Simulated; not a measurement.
# Tl2Cr4S8, PBEsol: a self-consistent calculation at fixed positions

Program: an electronic-structure code (development build), plane waves with its own PAW datasets. The cell is a known structure type with other elements put in, then strained and with its atoms displaced. It was generated, and needn't be a real material.

## Input

Lengths are in Å, energies in eV and positions fractional. Keys for the starting density, mixing and convergence are left out.

```yaml
crystal:
  lattice:
    - [-0.008511, 4.949527, 5.021329]
    - [5.026733, -0.018171, 5.03099]
    - [5.032426, 4.964882, -0.023865]
  atoms:
    - { symbol: Tl, position: [0.027051, 0.955802, 0.999763] }
    - { symbol: Tl, position: [0.231736, 0.251707, 0.242742] }
    - { symbol: Cr, position: [0.592088, 0.640519, 0.585701] }
    - { symbol: Cr, position: [0.136508, 0.659596, 0.629031] }
    - { symbol: Cr, position: [0.611229, 0.650481, 0.161231] }
    - { symbol: Cr, position: [0.613358, 0.179598, 0.602243] }
    - { symbol: S, position: [0.3697, 0.379135, 0.40352] }
    - { symbol: S, position: [0.428961, 0.853331, 0.869716] }
    - { symbol: S, position: [0.300118, 0.412498, 0.845212] }
    - { symbol: S, position: [0.906725, 0.338072, 0.884331] }
    - { symbol: S, position: [0.826684, 0.407453, 0.375402] }
    - { symbol: S, position: [0.883701, 0.851569, 0.831844] }
    - { symbol: S, position: [0.36788, 0.864402, 0.39135] }
    - { symbol: S, position: [0.808985, 0.926014, 0.393827] }
kpoints:
  mp_grid: { grid: [3, 3, 3], shift: [0.5, 0.5, 0.5] }
magnetization:
  spin_polarized: false
scf:
  occupations: { method: fermi_dirac, width: 0.0332 }
  lower_state_search: "off"
hamiltonian:
  pseudopotentials: { kind: paw }
  xc: pbesol
basis:
  ecutwfc: 420
```

## Result

- Free energy: -43065.9133 eV per cell, -3076.1367 eV per atom (its zero depends on the PAW datasets)
- Energy extrapolated to zero smearing: -43065.8822 eV per cell
- Valence electrons: 130
- k-points at the start of the run: 14
- Spin: not polarised

Electrons near each atom are the smooth valence density's integral over a sphere (radii in Å: Tl 1.40, Cr 1.40, S 1.32). The spheres may overlap, only waves up to 11 Å⁻¹ are summed, and the values aren't ionic charges.

| Atom | Electrons |
|---|---|
| Tl 1 | 11.79 |
| Tl 2 | 11.77 |
| Cr 3 | 13.59 |
| Cr 4 | 14.35 |
| Cr 5 | 13.63 |
| Cr 6 | 13.68 |
| S 7 | 5.42 |
| S 8 | 5.41 |
| S 9 | 5.81 |
| S 10 | 5.37 |
| S 11 | 5.79 |
| S 12 | 5.66 |
| S 13 | 5.93 |
| S 14 | 5.38 |

Long-wave Fourier components of the smooth valence density, as its integral over the cell times exp(-iG·r), in electrons:

| h k l | d, Å | Re | Im |
|---|---|---|---|
| 0 0 1 | 5.805 | -14.2 | 4.37 |
| 0 1 0 | 5.796 | -7.24 | 12.0 |
| 1 0 0 | 5.781 | -10.1 | 2.04 |
| 1 1 1 | 5.768 | -21.3 | -0.81 |
| 1 1 0 | 5.038 | 5.35 | -0.82 |
| 0 1 1 | 5.034 | 3.19 | 1.56 |
| 1 0 1 | 4.966 | 15.7 | -0.64 |
| 1 0 -1 | 3.566 | 17.0 | -7.54 |
| 1 2 1 | 3.556 | 14.5 | -6.71 |
| 0 1 -1 | 3.549 | 16.5 | 0.66 |
| 1 -1 0 | 3.536 | 14.6 | 2.74 |
| 1 1 2 | 3.534 | 19.9 | -4.52 |
| 2 1 1 | 3.525 | 17.0 | 0.29 |
| 1 1 -1 | 3.042 | 17.7 | -21.4 |

This state isn't known to be the ground state.
